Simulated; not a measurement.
# S4Ba2Co2, a composed functional: a self-consistent calculation at fixed positions

Program: an electronic-structure code (development build), plane waves with its own PAW datasets. The cell is a known structure type with other elements put in, then strained and with its atoms displaced. It was generated, and needn't be a real material.

## Input

Lengths are in Å, energies in eV and positions fractional. Keys for the starting density, mixing and convergence are left out.

```yaml
crystal:
  lattice:
    - [4.389487, 0.086482, 0.181493]
    - [0.086482, 4.546657, 0.057735]
    - [0.364337, 0.115901, 8.839593]
  atoms:
    - { symbol: S, position: [0.7503, 0.249586, 0.503839] }
    - { symbol: S, position: [0.257727, 0.75285, 0.490058] }
    - { symbol: S, position: [0.275274, 0.255947, 0.153873] }
    - { symbol: S, position: [0.762061, 0.746175, 0.846242] }
    - { symbol: Ba, position: [0.240511, 0.257524, 0.813744] }
    - { symbol: Ba, position: [0.751869, 0.719676, 0.188478] }
    - { symbol: Co, position: [0.265586, 0.256624, 0.415287] }
    - { symbol: Co, position: [0.782104, 0.760996, 0.590044] }
kpoints:
  mp_grid: { grid: [4, 4, 2], shift: [0.0, 0.0, 0.5] }
magnetization:
  spin_polarized: false
scf:
  occupations: { method: fermi_dirac, width: 0.0202 }
  lower_state_search: "off"
hamiltonian:
  pseudopotentials: { kind: paw }
  xc: { exchange: r2scan, correlation: pbesol }
basis:
  ecutwfc: 500
```

## Result

- Free energy: -25865.4633 eV per cell, -3233.1829 eV per atom (its zero depends on the PAW datasets)
- Energy extrapolated to zero smearing: -25865.4599 eV per cell
- Valence electrons: 78
- k-points at the start of the run: 16
- Spin: not polarised

Electrons near each atom are the smooth valence density's integral over a sphere (radii in Å: S 1.32, Ba 1.40, Co 1.39). The spheres may overlap, only waves up to 11 Å⁻¹ are summed, and the values aren't ionic charges.

| Atom | Electrons |
|---|---|
| S 1 | 5.47 |
| S 2 | 5.49 |
| S 3 | 5.45 |
| S 4 | 5.46 |
| Ba 5 | 7.38 |
| Ba 6 | 7.39 |
| Co 7 | 16.74 |
| Co 8 | 16.76 |

Long-wave Fourier components of the smooth valence density, as its integral over the cell times exp(-iG·r), in electrons:

| h k l | d, Å | Re | Im |
|---|---|---|---|
| 0 0 1 | 8.815 | -25.8 | 0.19 |
| 0 1 0 | 4.543 | -1.19 | -0.12 |
| 0 0 2 | 4.408 | 10.3 | -0.02 |
| 1 0 0 | 4.376 | 1.34 | -0.14 |
| 0 1 1 | 4.077 | -12.4 | 1.75 |
| 1 0 1 | 4.054 | -12.9 | 3.63 |
| 0 1 -1 | 4.000 | 10.4 | -1.39 |
| 1 0 -1 | 3.798 | 10.7 | -2.79 |
| 1 0 2 | 3.241 | 23.5 | -3.61 |
| 1 1 0 | 3.212 | -33.1 | 5.16 |
| 0 1 2 | 3.201 | 23.1 | -1.68 |
| 0 1 -2 | 3.127 | -21.1 | 0.07 |
| 1 1 1 | 3.095 | 8.61 | -4.47 |
| 1 -1 0 | 3.095 | 32.6 | -3.30 |

This state isn't known to be the ground state.
